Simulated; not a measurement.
# Be4B2N4, PBE: a self-consistent calculation at fixed positions

Program: an electronic-structure code (development build), plane waves with its own PAW datasets. The cell is a known structure type with other elements put in, at an estimated volume. It was generated, and needn't be a real material.

## Input

Lengths are in Å, energies in eV and positions fractional. Keys for the starting density, mixing and convergence are left out.

```yaml
crystal:
  lattice:
    - [-2.349847, 2.349847, 3.156606]
    - [2.349847, -2.349847, 3.156606]
    - [2.349847, 2.349847, -3.156606]
  atoms:
    - { symbol: Be, position: [0.872, 0.372, 0.244] }
    - { symbol: Be, position: [0.372, 0.128, 0.5] }
    - { symbol: Be, position: [0.128, 0.628, 0.756] }
    - { symbol: Be, position: [0.628, 0.872, 0.5] }
    - { symbol: B, position: [0.25, 0.25, 0.0] }
    - { symbol: B, position: [0.75, 0.75, 0.0] }
    - { symbol: "N", position: [0.333, 0.833, 0.166] }
    - { symbol: "N", position: [0.833, 0.667, 0.5] }
    - { symbol: "N", position: [0.667, 0.167, 0.834] }
    - { symbol: "N", position: [0.167, 0.333, 0.5] }
kpoints:
  mp_grid: { grid: [5, 5, 5], shift: [0.5, 0.5, 0.5] }
magnetization:
  spin_polarized: false
scf:
  occupations: { method: fermi_dirac }
  lower_state_search: "off"
hamiltonian:
  pseudopotentials: { kind: paw }
  xc: pbe
basis:
  ecutwfc: 420
```

## Result

- Free energy: -2203.6967 eV per cell, -220.3697 eV per atom (its zero depends on the PAW datasets)
- Energy extrapolated to zero smearing: -2203.6610 eV per cell
- Valence electrons: 34
- k-points at the start of the run: 18
- Spin: not polarised

Electrons near each atom are the smooth valence density's integral over a sphere (radii in Å: Be 1.31, B 1.15, N 1.02). The spheres may overlap, only waves up to 11 Å⁻¹ are summed, and the values aren't ionic charges.

| Atom | Electrons |
|---|---|
| Be 1 | 6.78 |
| Be 2 | 6.78 |
| Be 3 | 6.78 |
| Be 4 | 6.78 |
| B 5 | 2.08 |
| B 6 | 2.08 |
| N 7 | 5.42 |
| N 8 | 5.42 |
| N 9 | 5.42 |
| N 10 | 5.42 |

Long-wave Fourier components of the smooth valence density, as its integral over the cell times exp(-iG·r), in electrons:

| h k l | d, Å | Re | Im |
|---|---|---|---|
| 0 0 1 | 3.323 | -2.52 | 0.00 |
| 1 -1 0 | 3.323 | -2.52 | 0.00 |
| 1 1 -1 | 3.157 | 15.3 | 0.00 |
| 1 -1 1 | 2.350 | -4.33 | 0.00 |
| 1 -1 -1 | 2.350 | -4.33 | 0.00 |
| 0 2 -1 | 2.289 | -4.59 | 0.00 |
| 1 1 0 | 2.289 | -4.59 | 0.00 |
| 1 1 -2 | 2.289 | -4.59 | 0.00 |
| 2 0 -1 | 2.289 | -4.59 | 0.00 |
| 0 1 1 | 1.994 | 6.04 | 0.00 |
| 0 1 -2 | 1.994 | -6.04 | 0.00 |
| 1 0 1 | 1.994 | -6.04 | 0.00 |
| 1 0 -2 | 1.994 | 6.04 | 0.00 |
| 1 -2 0 | 1.994 | -6.04 | 0.00 |

This state isn't known to be the ground state.
